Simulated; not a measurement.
# OCH4, a composed functional: a self-consistent calculation at fixed positions

Program: an electronic-structure code (development build), plane waves with its own PAW datasets. The system is an isolated atom, molecule or cluster in a periodic box.

## Input

Lengths are in Å, energies in eV and positions fractional. Keys for the starting density, mixing and convergence are left out.

```yaml
crystal:
  lattice:
    - [11.260787, 0.0, 0.0]
    - [0.0, 11.113498, 0.0]
    - [0.0, 0.0, 10.957379]
  atoms:
    - { symbol: O, position: [0.431923263, 0.512165124, 0.588644564] }
    - { symbol: C, position: [0.513932309, 0.497037402, 0.490584703] }
    - { symbol: H, position: [0.400271947, 0.594423163, 0.578367351] }
    - { symbol: H, position: [0.599728053, 0.528709182, 0.518129606] }
    - { symbol: H, position: [0.484577624, 0.549074397, 0.411355436] }
    - { symbol: H, position: [0.520057182, 0.405576837, 0.469344949] }
kpoints:
  mp_grid: { grid: [1, 1, 1], shift: [0.0, 0.0, 0.0] }
magnetization:
  spin_polarized: false
scf:
  occupations: { method: fermi_dirac }
  lower_state_search: "off"
hamiltonian:
  pseudopotentials: { kind: paw }
  xc: { exchange: { rpbe: 0.8, rpw86: 0.2 }, correlation: lda }
basis:
  ecutwfc: 420
```

## Result

- Free energy: -902.5479 eV per cell, -150.4247 eV per atom (its zero depends on the PAW datasets)
- Energy extrapolated to zero smearing: -902.5479 eV per cell
- Valence electrons: 14
- k-points at the start of the run: 1
- Spin: not polarised

Electrons near each atom are the smooth valence density's integral over a sphere (radii in Å: O 0.95, C 1.06, H 0.66). The spheres may overlap, only waves up to 11 Å⁻¹ are summed, and the values aren't ionic charges.

| Atom | Electrons |
|---|---|
| O 1 | 5.94 |
| C 2 | 4.81 |
| H 3 | 1.02 |
| H 4 | 0.93 |
| H 5 | 0.90 |
| H 6 | 0.96 |

Long-wave Fourier components of the smooth valence density, as its integral over the cell times exp(-iG·r), in electrons:

| h k l | d, Å | Re | Im |
|---|---|---|---|
| 1 0 0 | 11.261 | -12.6 | -2.10 |
| 0 1 0 | 11.114 | -13.2 | 0.72 |
| 0 0 1 | 10.957 | -12.3 | 2.85 |
| 1 1 0 | 7.910 | 12.3 | 1.43 |
| 1 -1 0 | 7.910 | 11.6 | 2.58 |
| 1 0 1 | 7.853 | 12.6 | -0.80 |
| 1 0 -1 | 7.853 | 9.67 | 4.00 |
| 0 1 1 | 7.803 | 11.2 | -3.32 |
| 0 1 -1 | 7.803 | 12.0 | 2.20 |
| 1 1 1 | 6.413 | -11.9 | 1.40 |
| 1 1 -1 | 6.413 | -9.78 | -3.59 |
| 1 -1 1 | 6.413 | -11.9 | 0.22 |
| 1 -1 -1 | 6.413 | -8.46 | -4.14 |
| 2 0 0 | 5.630 | 9.21 | 3.49 |

This state isn't known to be the ground state.
